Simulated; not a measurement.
# Ir3TmB2, a composed functional: a self-consistent calculation at fixed positions

Program: an electronic-structure code (development build), plane waves with its own PAW datasets. The cell is a known structure type with other elements put in, then strained and with its atoms displaced. It was generated, and needn't be a real material.

## Input

Lengths are in Å, energies in eV and positions fractional. Keys for the starting density, mixing and convergence are left out.

```yaml
crystal:
  lattice:
    - [2.710857, 4.7278, 0.026662]
    - [-2.731413, 4.739668, 0.03497]
    - [-0.004925, 0.021093, 3.206281]
  atoms:
    - { symbol: Ir, position: [0.441285, 0.502128, 0.516075] }
    - { symbol: Ir, position: [0.495849, 0.006179, 0.500783] }
    - { symbol: Ir, position: [0.983623, 0.54034, 0.41959] }
    - { symbol: Tm, position: [0.991693, 0.058497, 0.900356] }
    - { symbol: B, position: [0.461369, 0.245122, 0.976226] }
    - { symbol: B, position: [0.681576, 0.637203, 0.008715] }
kpoints:
  mp_grid: { grid: [4, 4, 6], shift: [0.5, 0.0, 0.0] }
magnetization:
  spin_polarized: false
scf:
  occupations: { method: gaussian, width: 0.0584 }
  lower_state_search: "off"
hamiltonian:
  pseudopotentials: { kind: paw }
  xc: { exchange: { rpbe: 0.39, b88: 0.61 }, correlation: vwn5 }
basis:
  ecutwfc: 420
```

## Result

- Free energy: -49505.4728 eV per cell, -8250.9121 eV per atom (its zero depends on the PAW datasets)
- Energy extrapolated to zero smearing: -49505.4545 eV per cell
- Valence electrons: 80
- k-points at the start of the run: 48
- Spin: not polarised

Electrons near each atom are the smooth valence density's integral over a sphere (radii in Å: Ir 1.40, Tm 1.40, B 1.15). The spheres may overlap, only waves up to 11 Å⁻¹ are summed, and the values aren't ionic charges.

| Atom | Electrons |
|---|---|
| Ir 1 | 16.46 |
| Ir 2 | 16.52 |
| Ir 3 | 16.36 |
| Tm 4 | 21.05 |
| B 5 | 3.54 |
| B 6 | 3.06 |

Long-wave Fourier components of the smooth valence density, as its integral over the cell times exp(-iG·r), in electrons:

| h k l | d, Å | Re | Im |
|---|---|---|---|
| 1 1 0 | 4.733 | 2.53 | 1.08 |
| 0 1 0 | 4.727 | 3.50 | -4.44 |
| 1 0 0 | 4.709 | 3.52 | -1.36 |
| 0 0 1 | 3.206 | -14.1 | 5.81 |
| 1 2 0 | 2.735 | 4.42 | -14.8 |
| 2 1 0 | 2.725 | 9.24 | -10.5 |
| 1 -1 0 | 2.721 | 5.73 | 4.02 |
| 1 1 1 | 2.671 | 21.5 | 5.30 |
| 0 1 1 | 2.665 | 22.2 | 5.16 |
| 1 0 1 | 2.655 | 20.0 | 7.27 |
| 1 0 -1 | 2.645 | 19.0 | 0.63 |
| 0 1 -1 | 2.642 | 13.3 | -17.5 |
| 1 1 -1 | 2.639 | 15.9 | -21.0 |
| 2 2 0 | 2.367 | 29.9 | -5.16 |

This state isn't known to be the ground state.
